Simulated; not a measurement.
# TiAs, PBE +U: a self-consistent calculation at fixed positions

Program: an electronic-structure code (development build), plane waves with its own PAW datasets. The cell is a known structure type with other elements put in, at an estimated volume. It was generated, and needn't be a real material.

## Input

Lengths are in Å, energies in eV and positions fractional. Keys for the starting density, mixing and convergence are left out.

```yaml
crystal:
  lattice:
    - [0.0, 2.63486272, 2.63486272]
    - [2.63486272, 0.0, 2.63486272]
    - [2.63486272, 2.63486272, 0.0]
  atoms:
    - { symbol: Ti, position: [0.0, 0.0, 0.0], spin: 1.0 }
    - { symbol: As, position: [0.5, 0.5, 0.5] }
kpoints:
  mp_grid: { grid: [6, 6, 6], shift: [0.0, 0.0, 0.0] }
magnetization:
  spin_polarized: true
scf:
  occupations: { method: fermi_dirac }
hamiltonian:
  pseudopotentials: { kind: paw }
  xc: pbe
  hubbard:
    projectors: all-electron-ortho-atomic
    sites: [{ species: Ti, l: d, u_eff: 4.68 }]
basis:
  ecutwfc: 420
```

## Result

- Free energy: -7353.5754 eV per cell, -3676.7877 eV per atom (its zero depends on the PAW datasets)
- Energy extrapolated to zero smearing: -7353.5728 eV per cell
- Valence electrons: 27
- k-points at the start of the run: 112 (the crystal's symmetry wasn't imposed)
- Spin: collinear
- Total spin moment of the cell: about 1.0 μB

Electrons near each atom are the smooth valence density's integral over a sphere (radii in Å: Ti 1.40, As 1.40). The spheres may overlap, only waves up to 11 Å⁻¹ are summed, and the values aren't ionic charges. The spin moments are the program's own, from other spheres that don't overlap.

| Atom | Electrons | Spin moment, μB |
|---|---|---|
| Ti 1 | 10.78 | 0.94 |
| As 2 | 14.46 | -0.08 |

Eigenvalues of the Hubbard occupation matrices (spin up; spin down):

- Ti 1 3d: 0.09 0.11 0.31 0.40 0.97; 0.06 0.08 0.08 0.26 0.27

Long-wave Fourier components of the smooth valence density, as the integral over the cell of the density times exp(-iG·r), in electrons:

| h k l | d, Å | Re | Im |
|---|---|---|---|
| 0 0 1 | 3.042 | -2.88 | 0.00 |
| 0 1 0 | 3.042 | -2.96 | 0.00 |
| 1 0 0 | 3.042 | -2.96 | 0.00 |
| 1 1 1 | 3.042 | -2.88 | 0.00 |
| 0 1 1 | 2.635 | 15.7 | 0.00 |
| 1 0 1 | 2.635 | 15.7 | 0.00 |
| 1 1 0 | 2.635 | 15.6 | 0.00 |
| 0 1 -1 | 1.863 | 11.0 | 0.00 |
| 1 0 -1 | 1.863 | 11.0 | 0.00 |
| 1 1 2 | 1.863 | 11.2 | 0.00 |
| 1 2 1 | 1.863 | 11.0 | 0.00 |
| 1 -1 0 | 1.863 | 10.8 | 0.00 |
| 2 1 1 | 1.863 | 11.0 | 0.00 |
| 1 2 2 | 1.589 | -1.90 | 0.00 |

This state isn't known to be the ground state.
